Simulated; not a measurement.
# I4Nb4Se4, PBE: a self-consistent calculation at fixed positions

Program: an electronic-structure code (development build), plane waves with its own PAW datasets. The cell is strained, with displaced atoms. It was generated, and needn't be a real material.

## Input

Lengths are in Å, energies in eV and positions fractional. Keys for the starting density, mixing and convergence are left out.

```yaml
crystal:
  lattice:
    - [0.165576, 5.604953, 5.387817]
    - [5.515797, 0.161704, 5.391689]
    - [5.627325, 5.720354, 0.050176]
  atoms:
    - { symbol: I, position: [0.16829, 0.119739, 0.11593] }
    - { symbol: I, position: [0.60892, 0.126481, 0.132096] }
    - { symbol: I, position: [0.129799, 0.133247, 0.626063] }
    - { symbol: I, position: [0.12444, 0.637415, 0.133261] }
    - { symbol: Nb, position: [0.425408, 0.389182, 0.412751] }
    - { symbol: Nb, position: [0.797127, 0.401751, 0.387865] }
    - { symbol: Nb, position: [0.40047, 0.403712, 0.808553] }
    - { symbol: Nb, position: [0.423109, 0.778747, 0.408774] }
    - { symbol: Se, position: [0.599546, 0.621039, 0.646784] }
    - { symbol: Se, position: [0.103304, 0.659616, 0.61303] }
    - { symbol: Se, position: [0.622746, 0.63351, 0.105265] }
    - { symbol: Se, position: [0.652947, 0.099537, 0.631117] }
kpoints:
  mp_grid: { grid: [3, 3, 3], shift: [0.5, 0.5, 0.5] }
magnetization:
  spin_polarized: false
scf:
  occupations: { method: fermi_dirac }
  lower_state_search: "off"
hamiltonian:
  pseudopotentials: { kind: paw }
  xc: pbe
basis:
  ecutwfc: 420
```

## Result

- Free energy: -70144.7245 eV per cell, -5845.3937 eV per atom (its zero depends on the PAW datasets)
- Energy extrapolated to zero smearing: -70144.5965 eV per cell
- Valence electrons: 184
- k-points at the start of the run: 14
- Spin: not polarised

Electrons near each atom are the smooth valence density's integral over a sphere (radii in Å: I 1.40, Nb 1.40, Se 1.40). The spheres may overlap, only waves up to 11 Å⁻¹ are summed, and the values aren't ionic charges.

| Atom | Electrons |
|---|---|
| I 1 | 15.15 |
| I 2 | 15.12 |
| I 3 | 15.09 |
| I 4 | 15.09 |
| Nb 5 | 11.37 |
| Nb 6 | 11.35 |
| Nb 7 | 11.44 |
| Nb 8 | 11.52 |
| Se 9 | 15.44 |
| Se 10 | 15.08 |
| Se 11 | 15.19 |
| Se 12 | 15.18 |

Long-wave Fourier components of the smooth valence density, as its integral over the cell times exp(-iG·r), in electrons:

| h k l | d, Å | Re | Im |
|---|---|---|---|
| 1 1 1 | 6.465 | -24.6 | 10.0 |
| 0 0 1 | 6.386 | -20.6 | -7.10 |
| 0 1 0 | 6.222 | -19.1 | -4.70 |
| 1 0 0 | 6.215 | -27.4 | -8.97 |
| 1 0 1 | 5.576 | 6.08 | -1.47 |
| 0 1 1 | 5.484 | 9.43 | 0.29 |
| 1 1 0 | 5.364 | 12.6 | 0.06 |
| 1 1 2 | 4.011 | 4.39 | 1.68 |
| 2 1 1 | 3.882 | 7.06 | -6.48 |
| 1 2 1 | 3.853 | 4.28 | -1.62 |
| 0 1 -1 | 3.850 | 3.87 | -1.77 |
| 1 0 -1 | 3.816 | 1.71 | -3.57 |
| 1 -1 0 | 3.816 | 5.84 | -3.64 |
| 2 1 2 | 3.403 | 13.5 | 15.4 |

This state isn't known to be the ground state.
